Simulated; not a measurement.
# P2Fe2Se6, PBE: a self-consistent calculation at fixed positions

Program: an electronic-structure code (development build), plane waves with its own PAW datasets. The cell is strained, with displaced atoms. It was generated, and needn't be a real material.

## Input

Lengths are in Å, energies in eV and positions fractional. Keys for the starting density, mixing and convergence are left out.

```yaml
crystal:
  lattice:
    - [6.319903, -0.001504, -0.003158]
    - [-3.161254, 5.490492, 0.001345]
    - [-3.163713, 1.83038, 6.698059]
  atoms:
    - { symbol: P, position: [0.549089, 0.437208, 0.672151] }
    - { symbol: Fe, position: [0.824034, 0.163081, 0.484724] }
    - { symbol: Fe, position: [0.162014, 0.836152, 0.494938] }
    - { symbol: Se, position: [0.557128, 0.052071, 0.753014] }
    - { symbol: Se, position: [0.948323, 0.777227, 0.752445] }
    - { symbol: Se, position: [0.229656, 0.436907, 0.739337] }
    - { symbol: P, position: [0.443491, 0.553684, 0.326128] }
    - { symbol: Se, position: [0.416533, 0.921898, 0.236413] }
    - { symbol: Se, position: [0.064278, 0.239574, 0.251112] }
    - { symbol: Se, position: [0.740667, 0.590283, 0.245574] }
kpoints:
  mp_grid: { grid: [4, 4, 3], shift: [0.5, 0.5, 0.0] }
magnetization:
  spin_polarized: false
scf:
  occupations: { method: fermi_dirac }
  lower_state_search: "off"
hamiltonian:
  pseudopotentials: { kind: paw }
  xc: pbe
basis:
  ecutwfc: 420
```

## Result

- Free energy: -43286.0484 eV per cell, -4328.6048 eV per atom (its zero depends on the PAW datasets)
- Energy extrapolated to zero smearing: -43285.9004 eV per cell
- Valence electrons: 138
- k-points at the start of the run: 24
- Spin: not polarised

Electrons near each atom are the smooth valence density's integral over a sphere (radii in Å: P 1.39, Fe 1.40, Se 1.40). The spheres may overlap, only waves up to 11 Å⁻¹ are summed, and the values aren't ionic charges.

| Atom | Electrons |
|---|---|
| P 1 | 4.69 |
| Fe 2 | 15.24 |
| Fe 3 | 15.35 |
| Se 4 | 14.95 |
| Se 5 | 14.87 |
| Se 6 | 14.96 |
| P 7 | 5.11 |
| Se 8 | 15.01 |
| Se 9 | 15.01 |
| Se 10 | 15.15 |

Long-wave Fourier components of the smooth valence density, as its integral over the cell times exp(-iG·r), in electrons:

| h k l | d, Å | Re | Im |
|---|---|---|---|
| 0 0 1 | 6.697 | -32.2 | -1.89 |
| 0 1 0 | 5.296 | 12.3 | 3.86 |
| 1 -1 -1 | 5.287 | 6.32 | 2.44 |
| 1 0 0 | 5.282 | 9.12 | -2.56 |
| 0 1 1 | 4.817 | -12.0 | 1.76 |
| 1 0 -1 | 4.810 | -16.6 | -0.64 |
| 1 -1 0 | 4.808 | -11.7 | 1.64 |
| 0 1 -1 | 3.706 | -6.87 | 0.76 |
| 1 -1 -2 | 3.704 | -9.12 | -2.01 |
| 1 0 1 | 3.700 | -6.72 | 1.32 |
| 0 0 2 | 3.348 | -47.2 | -0.15 |
| 0 1 2 | 3.242 | 11.7 | -0.71 |
| 1 0 -2 | 3.241 | 14.3 | -0.38 |
| 1 -1 1 | 3.239 | 11.3 | -3.34 |

This state isn't known to be the ground state.
